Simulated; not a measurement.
# Nb2F6S, a composed functional: a self-consistent calculation at fixed positions

Program: an electronic-structure code (development build), plane waves with its own PAW datasets. The cell is a crystal's, with a point defect. It was generated, and needn't be a real material.

## Input

Lengths are in Å, energies in eV and positions fractional. Keys for the starting density, mixing and convergence are left out.

```yaml
crystal:
  lattice:
    - [8.10138, 0.002036, 0.018586]
    - [0.001018, 4.054886, -0.010726]
    - [0.009293, -0.010726, 4.054906]
  atoms:
    - { symbol: Nb, position: [0.998872, 0.986416, 0.981979] }
    - { symbol: Nb, position: [0.500132, 0.002283, 0.012547] }
    - { symbol: F, position: [0.260469, 0.994163, 0.966996] }
    - { symbol: F, position: [0.747795, 0.026299, 0.986541] }
    - { symbol: F, position: [0.007003, 0.488346, 0.023562] }
    - { symbol: F, position: [0.496297, 0.48057, 0.003819] }
    - { symbol: F, position: [0.006026, 0.994406, 0.495053] }
    - { symbol: F, position: [0.495012, 0.004836, 0.496859] }
    - { symbol: S, position: [0.101278, 0.482346, 0.511584] }
kpoints:
  mp_grid: { grid: [3, 5, 5], shift: [0.5, 0.0, 0.0] }
magnetization:
  spin_polarized: false
scf:
  occupations: { method: gaussian, width: 0.0651 }
  lower_state_search: "off"
hamiltonian:
  pseudopotentials: { kind: paw }
  xc: { exchange: { b88: 0.24, slater: 0.76 }, correlation: lyp }
basis:
  ecutwfc: 420
```

## Result

- Free energy: -14487.0742 eV per cell, -1609.6749 eV per atom (its zero depends on the PAW datasets)
- Energy extrapolated to zero smearing: -14487.0648 eV per cell
- Valence electrons: 74
- k-points at the start of the run: 38
- Spin: not polarised

Electrons near each atom are the smooth valence density's integral over a sphere (radii in Å: Nb 1.40, F 0.96, S 1.32). The spheres may overlap, only waves up to 11 Å⁻¹ are summed, and the values aren't ionic charges.

| Atom | Electrons |
|---|---|
| Nb 1 | 11.68 |
| Nb 2 | 11.84 |
| F 3 | 6.73 |
| F 4 | 6.74 |
| F 5 | 6.79 |
| F 6 | 6.74 |
| F 7 | 6.80 |
| F 8 | 6.73 |
| S 9 | 5.26 |

Long-wave Fourier components of the smooth valence density, as its integral over the cell times exp(-iG·r), in electrons:

| h k l | d, Å | Re | Im |
|---|---|---|---|
| 1 0 0 | 8.101 | 3.82 | -4.12 |
| 0 1 0 | 4.055 | 25.5 | -1.77 |
| 0 0 1 | 4.055 | 25.2 | 1.06 |
| 2 0 0 | 4.051 | 30.4 | -3.16 |
| 1 0 1 | 3.633 | -2.50 | 3.15 |
| 1 1 0 | 3.627 | -2.33 | 3.20 |
| 1 -1 0 | 3.625 | -4.18 | 0.84 |
| 1 0 -1 | 3.619 | -4.10 | 1.33 |
| 0 1 -1 | 2.875 | 4.62 | -3.21 |
| 2 0 1 | 2.872 | 1.59 | 0.30 |
| 2 1 0 | 2.866 | 1.38 | 3.03 |
| 2 -1 0 | 2.865 | 1.94 | 2.90 |
| 0 1 1 | 2.860 | 4.37 | 1.14 |
| 2 0 -1 | 2.859 | 1.56 | 5.02 |

This state isn't known to be the ground state.
